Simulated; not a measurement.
# K2SnCl6, PBE: a self-consistent calculation at fixed positions

Program: an electronic-structure code (development build), plane waves with its own PAW datasets. The cell is strained, with displaced atoms. It was generated, and needn't be a real material.

## Input

Lengths are in Å, energies in eV and positions fractional. Keys for the starting density, mixing and convergence are left out.

```yaml
crystal:
  lattice:
    - [-0.006532, 4.934474, 4.936502]
    - [4.883901, 0.015579, 4.914391]
    - [4.969829, 4.998291, -0.070348]
  atoms:
    - { symbol: K, position: [0.278419, 0.244613, 0.241817] }
    - { symbol: K, position: [0.751414, 0.777342, 0.777546] }
    - { symbol: Sn, position: [0.010887, 0.995148, 0.998494] }
    - { symbol: Cl, position: [0.764416, 0.260419, 0.234615] }
    - { symbol: Cl, position: [0.263054, 0.749977, 0.236552] }
    - { symbol: Cl, position: [0.23705, 0.7192, 0.81276] }
    - { symbol: Cl, position: [0.770686, 0.226361, 0.776506] }
    - { symbol: Cl, position: [0.231336, 0.217531, 0.760507] }
    - { symbol: Cl, position: [0.728886, 0.798415, 0.23356] }
kpoints:
  mp_grid: { grid: [3, 3, 3], shift: [0.0, 0.5, 0.0] }
magnetization:
  spin_polarized: false
scf:
  occupations: { method: fermi_dirac, width: 0.0916 }
  lower_state_search: "off"
hamiltonian:
  pseudopotentials: { kind: paw }
  xc: pbe
basis:
  ecutwfc: 420
```

## Result

- Free energy: -15588.7823 eV per cell, -1732.0869 eV per atom (its zero depends on the PAW datasets)
- Energy extrapolated to zero smearing: -15588.7823 eV per cell
- Valence electrons: 74
- k-points at the start of the run: 14
- Spin: not polarised

Electrons near each atom are the smooth valence density's integral over a sphere (radii in Å: K 1.40, Sn 1.40, Cl 1.28). The spheres may overlap, only waves up to 11 Å⁻¹ are summed, and the values aren't ionic charges.

| Atom | Electrons |
|---|---|
| K 1 | 7.80 |
| K 2 | 7.79 |
| Sn 3 | 12.69 |
| Cl 4 | 6.24 |
| Cl 5 | 6.25 |
| Cl 6 | 6.32 |
| Cl 7 | 6.32 |
| Cl 8 | 6.36 |
| Cl 9 | 6.27 |

Long-wave Fourier components of the smooth valence density, as its integral over the cell times exp(-iG·r), in electrons:

| h k l | d, Å | Re | Im |
|---|---|---|---|
| 0 0 1 | 5.800 | 18.5 | -0.55 |
| 1 0 0 | 5.702 | 11.4 | -0.64 |
| 1 1 1 | 5.691 | 12.8 | 0.18 |
| 0 1 0 | 5.667 | 15.3 | 0.08 |
| 1 1 0 | 4.960 | 8.38 | 1.32 |
| 1 0 1 | 4.958 | 8.04 | 3.00 |
| 0 1 1 | 4.929 | 8.38 | 3.14 |
| 1 0 -1 | 3.529 | 12.2 | -3.73 |
| 1 1 2 | 3.524 | 11.8 | 0.56 |
| 0 1 -1 | 3.523 | 11.9 | 1.35 |
| 2 1 1 | 3.490 | 11.6 | -5.55 |
| 1 -1 0 | 3.468 | 11.3 | 2.34 |
| 1 2 1 | 3.464 | 11.8 | -3.28 |
| 1 1 -1 | 3.017 | 9.09 | 0.24 |

This state isn't known to be the ground state.
